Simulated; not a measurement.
# Cr2O2Cl2, PBE0: a self-consistent calculation at fixed positions

Program: an electronic-structure code (development build), plane waves with its own PAW datasets. The cell is a known structure type with other elements put in, at an estimated volume. It was generated, and needn't be a real material.

## Input

Lengths are in Å, energies in eV and positions fractional. Keys for the starting density, mixing and convergence are left out.

```yaml
crystal:
  lattice:
    - [3.736301, 0.0, 0.0]
    - [0.0, 3.125997, 0.0]
    - [0.0, 0.0, 8.085809]
  atoms:
    - { symbol: Cr, position: [0.25, 0.25, 0.102] }
    - { symbol: Cr, position: [0.75, 0.75, 0.898] }
    - { symbol: O, position: [0.25, 0.75, 0.965] }
    - { symbol: O, position: [0.75, 0.25, 0.035] }
    - { symbol: Cl, position: [0.25, 0.75, 0.32] }
    - { symbol: Cl, position: [0.75, 0.25, 0.68] }
kpoints:
  mp_grid: { grid: [3, 4, 2], shift: [0, 0, 0] }
magnetization:
  spin_polarized: false
scf:
  occupations: { method: fermi_dirac }
hamiltonian:
  pseudopotentials: { kind: paw }
  xc: pbe0
basis:
  ecutwfc: 420
```

## Result

The hybrid ran on the mesh above. Its free energy and density were then corrected to a 5×6×3 mesh, by adding the change that a PBE run showed between the two meshes.

- Free energy: -10048.8181 eV per cell, -1674.8030 eV per atom (its zero depends on the PAW datasets)
- Valence electrons: 54
- k-points at the start of the run: 12
- Spin: not polarised

Electrons near each atom are the smooth valence density's integral over a sphere (radii in Å: Cr 1.40, O 0.95, Cl 1.28). The spheres may overlap, only waves up to 11 Å⁻¹ are summed, and the values aren't ionic charges.

| Atom | Electrons |
|---|---|
| Cr 1 | 14.19 |
| Cr 2 | 14.19 |
| O 3 | 5.87 |
| O 4 | 5.87 |
| Cl 5 | 6.28 |
| Cl 6 | 6.28 |

Long-wave Fourier components of the smooth valence density, as its integral over the cell times exp(-iG·r), in electrons:

| h k l | d, Å | Re | Im |
|---|---|---|---|
| 0 0 1 | 8.086 | 26.6 | 0.00 |
| 0 0 2 | 4.043 | 9.36 | 0.00 |
| 1 0 1 | 3.392 | -17.2 | 0.00 |
| 1 0 -1 | 3.392 | 17.2 | 0.00 |
| 0 1 1 | 2.916 | -6.53 | 0.00 |
| 0 1 -1 | 2.916 | 6.53 | 0.00 |
| 1 0 2 | 2.744 | -8.62 | 0.00 |
| 1 0 -2 | 2.744 | 8.62 | 0.00 |
| 0 0 3 | 2.695 | 6.37 | 0.00 |
| 0 1 2 | 2.473 | -22.5 | 0.00 |
| 0 1 -2 | 2.473 | 22.5 | 0.00 |
| 1 1 0 | 2.397 | -3.46 | 0.00 |
| 1 -1 0 | 2.397 | 3.46 | 0.00 |
| 1 1 1 | 2.299 | -6.80 | 0.00 |

This state isn't known to be the ground state.
